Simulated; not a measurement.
# Re2Br2O2, r2SCAN: a self-consistent calculation at fixed positions

Program: an electronic-structure code (development build), plane waves with its own PAW datasets. The cell is a known structure type with other elements put in, at an estimated volume. It was generated, and needn't be a real material.

## Input

Lengths are in Å, energies in eV and positions fractional. Keys for the starting density, mixing and convergence are left out.

```yaml
crystal:
  lattice:
    - [3.73582602, 0.0, 0.0]
    - [0.0, 3.73582602, 0.0]
    - [0.0, 0.0, 7.17143501]
  atoms:
    - { symbol: Re, position: [0.0, 0.5, 0.1789] }
    - { symbol: Re, position: [0.5, 0.0, 0.8211] }
    - { symbol: Br, position: [0.0, 0.5, 0.6183] }
    - { symbol: Br, position: [0.5, 0.0, 0.3817] }
    - { symbol: O, position: [0.0, 0.0, 0.0] }
    - { symbol: O, position: [0.5, 0.5, 0.0] }
kpoints:
  mp_grid: { grid: [5, 5, 3], shift: [0.0, 0.0, 0.0] }
magnetization:
  spin_polarized: false
scf:
  occupations: { method: tetrahedron }
  lower_state_search: "off"
hamiltonian:
  pseudopotentials: { kind: paw }
  xc: r2scan
basis:
  ecutwfc: 500
```

## Result

- Free energy: -28475.9561 eV per cell, -4745.9927 eV per atom (its zero depends on the PAW datasets)
- Valence electrons: 56
- k-points at the start of the run: 12
- Spin: not polarised

Electrons near each atom are the smooth valence density's integral over a sphere (radii in Å: Re 1.40, Br 1.40, O 0.95). The spheres may overlap, only waves up to 11 Å⁻¹ are summed, and the values aren't ionic charges.

| Atom | Electrons |
|---|---|
| Re 1 | 13.12 |
| Re 2 | 13.12 |
| Br 3 | 6.09 |
| Br 4 | 6.09 |
| O 5 | 5.57 |
| O 6 | 5.57 |

Long-wave Fourier components of the smooth valence density, as its integral over the cell times exp(-iG·r), in electrons:

| h k l | d, Å | Re | Im |
|---|---|---|---|
| 0 0 1 | 7.171 | 14.1 | 0.00 |
| 0 0 2 | 3.586 | -1.57 | 0.00 |
| 0 1 1 | 3.313 | 0.00 | 11.6 |
| 0 1 -1 | 3.313 | 0.00 | -11.6 |
| 1 0 1 | 3.313 | 0.00 | -11.6 |
| 1 0 -1 | 3.313 | 0.00 | 11.6 |
| 1 1 0 | 2.642 | -10.6 | 0.00 |
| 1 -1 0 | 2.642 | -10.6 | 0.00 |
| 0 1 2 | 2.587 | 0.00 | 14.8 |
| 0 1 -2 | 2.587 | 0.00 | -14.8 |
| 1 0 2 | 2.587 | 0.00 | -14.8 |
| 1 0 -2 | 2.587 | 0.00 | 14.8 |
| 1 1 1 | 2.479 | 4.63 | 0.00 |
| 1 1 -1 | 2.479 | 4.63 | 0.00 |

This state isn't known to be the ground state.
